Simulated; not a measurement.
# ZrGaNi2Ge2Al3, a composed functional +U: a self-consistent calculation at fixed positions

Program: an electronic-structure code (development build), plane waves with its own PAW datasets. The cell is a stack of two films. It was generated, and needn't be a real material.

## Input

Lengths are in Å, energies in eV and positions fractional. Keys for the starting density, mixing and convergence are left out.

```yaml
crystal:
  lattice:
    - [4.210525, -0.00256, -0.002989]
    - [-0.00385, 6.330228, 0.007508]
    - [-0.00442, 0.007383, 6.209387]
  atoms:
    - { symbol: Zr, position: [0.28745, 0.120308, 0.165508] }
    - { symbol: Ga, position: [0.288444, 0.635385, 0.173388] }
    - { symbol: Ni, position: [0.767489, 0.878042, 0.170349], spin: 2.0 }
    - { symbol: Ni, position: [0.784799, 0.381303, 0.170386], spin: 2.0 }
    - { symbol: Ge, position: [0.903931, 0.760585, 0.517607] }
    - { symbol: Ge, position: [0.400333, 0.215732, 0.696057] }
    - { symbol: Al, position: [0.904268, 0.136457, 0.503308] }
    - { symbol: Al, position: [0.394634, 0.848384, 0.695026] }
    - { symbol: Al, position: [0.89685, 0.490556, 0.872449] }
kpoints:
  mp_grid: { grid: [4, 3, 3], shift: [0.5, 0.5, 0.0] }
magnetization:
  spin_polarized: true
scf:
  occupations: { method: fermi_dirac }
hamiltonian:
  pseudopotentials: { kind: paw }
  xc: { exchange: r2scan, correlation: pbe }
  hubbard:
    projectors: all-electron-ortho-atomic
    sites: [{ species: Ni, l: d, u_eff: 6.12 }]
basis:
  ecutwfc: 500
```

## Result

- Free energy: -29892.7241 eV per cell, -3321.4138 eV per atom (its zero depends on the PAW datasets)
- Energy extrapolated to zero smearing: -29892.6646 eV per cell
- Valence electrons: 98
- k-points at the start of the run: 18
- Spin: collinear
- Total spin moment of the cell: about -0.2 μB

Electrons near each atom are the smooth valence density's integral over a sphere (radii in Å: Zr 1.40, Ga 1.40, Ni 1.38, Ge 1.40, Al 1.40). The spheres may overlap, only waves up to 11 Å⁻¹ are summed, and the values aren't ionic charges. The spin moments are the program's own, from other spheres that don't overlap.

| Atom | Electrons | Spin moment, μB |
|---|---|---|
| Zr 1 | 10.02 | -0.07 |
| Ga 2 | 12.04 | 0.00 |
| Ni 3 | 17.68 | -0.98 |
| Ni 4 | 17.77 | 0.92 |
| Ge 5 | 13.30 | 0.01 |
| Ge 6 | 13.22 | -0.01 |
| Al 7 | 2.40 | -0.01 |
| Al 8 | 2.17 | 0.00 |
| Al 9 | 2.22 | -0.01 |

Long-wave Fourier components of the smooth valence density, as its integral over the cell times exp(-iG·r), in electrons:

| h k l | d, Å | Re | Im |
|---|---|---|---|
| 0 1 0 | 6.330 | 3.30 | 2.47 |
| 0 0 1 | 6.209 | 8.40 | -31.5 |
| 0 1 1 | 4.438 | 6.79 | -2.62 |
| 0 1 -1 | 4.428 | -14.9 | -9.66 |
| 1 0 0 | 4.210 | 1.88 | 12.9 |
| 1 -1 0 | 3.508 | 6.42 | -14.1 |
| 1 1 0 | 3.504 | -11.5 | 14.3 |
| 1 0 -1 | 3.487 | -21.6 | 10.1 |
| 1 0 1 | 3.483 | 10.8 | -5.82 |
| 0 2 0 | 3.165 | -17.8 | 9.70 |
| 0 0 2 | 3.105 | -21.0 | -44.6 |
| 1 -1 -1 | 3.057 | -21.7 | 4.85 |
| 1 1 1 | 3.052 | 0.81 | -20.1 |
| 1 1 -1 | 3.051 | 13.6 | -1.27 |

This state isn't known to be the ground state.
